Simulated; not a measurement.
# ZrSb4Ag2Cs2, a composed functional: a self-consistent calculation at fixed positions

Program: an electronic-structure code (development build), plane waves with its own PAW datasets. The cell is a known structure type with other elements put in, at an estimated volume. It was generated, and needn't be a real material.

## Input

Lengths are in Å, energies in eV and positions fractional. Keys for the starting density, mixing and convergence are left out.

```yaml
crystal:
  lattice:
    - [6.398911, 0.0, 0.0]
    - [3.199455, -7.454908, 0.0]
    - [0.0, 0.0, -6.408743]
  atoms:
    - { symbol: Zr, position: [0.0, 0.0, 0.0] }
    - { symbol: Sb, position: [0.13618, 0.21242, 0.24098] }
    - { symbol: Sb, position: [0.86382, 0.78758, 0.24098] }
    - { symbol: Sb, position: [0.3486, 0.78758, 0.75902] }
    - { symbol: Sb, position: [0.6514, 0.21242, 0.75902] }
    - { symbol: Ag, position: [0.0, 0.0, 0.5] }
    - { symbol: Ag, position: [0.5, 0.0, 0.0] }
    - { symbol: Cs, position: [0.5, 0.5, 0.2603] }
    - { symbol: Cs, position: [0.0, 0.5, 0.7397] }
kpoints:
  mp_grid: { grid: [3, 3, 3], shift: [0.0, 0.0, 0.0] }
magnetization:
  spin_polarized: false
scf:
  occupations: { method: fermi_dirac }
  lower_state_search: "off"
hamiltonian:
  pseudopotentials: { kind: paw }
  xc: { exchange: r2scan, correlation: pbe }
basis:
  ecutwfc: 500
```

## Result

- Free energy: -56769.0441 eV per cell, -6307.6716 eV per atom (its zero depends on the PAW datasets)
- Energy extrapolated to zero smearing: -56768.9655 eV per cell
- Valence electrons: 128
- k-points at the start of the run: 8
- Spin: not polarised

Electrons near each atom are the smooth valence density's integral over a sphere (radii in Å: Zr 1.40, Sb 1.40, Ag 1.40, Cs 1.40). The spheres may overlap, only waves up to 11 Å⁻¹ are summed, and the values aren't ionic charges.

| Atom | Electrons |
|---|---|
| Zr 1 | 10.19 |
| Sb 2 | 13.18 |
| Sb 3 | 13.18 |
| Sb 4 | 13.18 |
| Sb 5 | 13.18 |
| Ag 6 | 18.12 |
| Ag 7 | 18.13 |
| Cs 8 | 6.71 |
| Cs 9 | 6.71 |

Long-wave Fourier components of the smooth valence density, as its integral over the cell times exp(-iG·r), in electrons:

| h k l | d, Å | Re | Im |
|---|---|---|---|
| 0 1 0 | 7.455 | 43.9 | 0.00 |
| 0 0 1 | 6.409 | 12.0 | 0.00 |
| 1 0 0 | 5.880 | 11.6 | 0.00 |
| 1 1 0 | 5.880 | 11.6 | 0.00 |
| 0 1 1 | 4.860 | 10.3 | 0.00 |
| 0 1 -1 | 4.860 | 10.3 | 0.00 |
| 1 0 1 | 4.333 | -22.3 | -17.9 |
| 1 0 -1 | 4.333 | -22.3 | 17.9 |
| 1 1 1 | 4.333 | -22.3 | 17.9 |
| 1 1 -1 | 4.333 | -22.3 | -17.9 |
| 1 -1 0 | 3.925 | 6.90 | 0.00 |
| 1 2 0 | 3.925 | 6.90 | 0.00 |
| 0 2 0 | 3.728 | 7.31 | 0.00 |
| 1 2 1 | 3.347 | -20.7 | 42.3 |

This state isn't known to be the ground state.
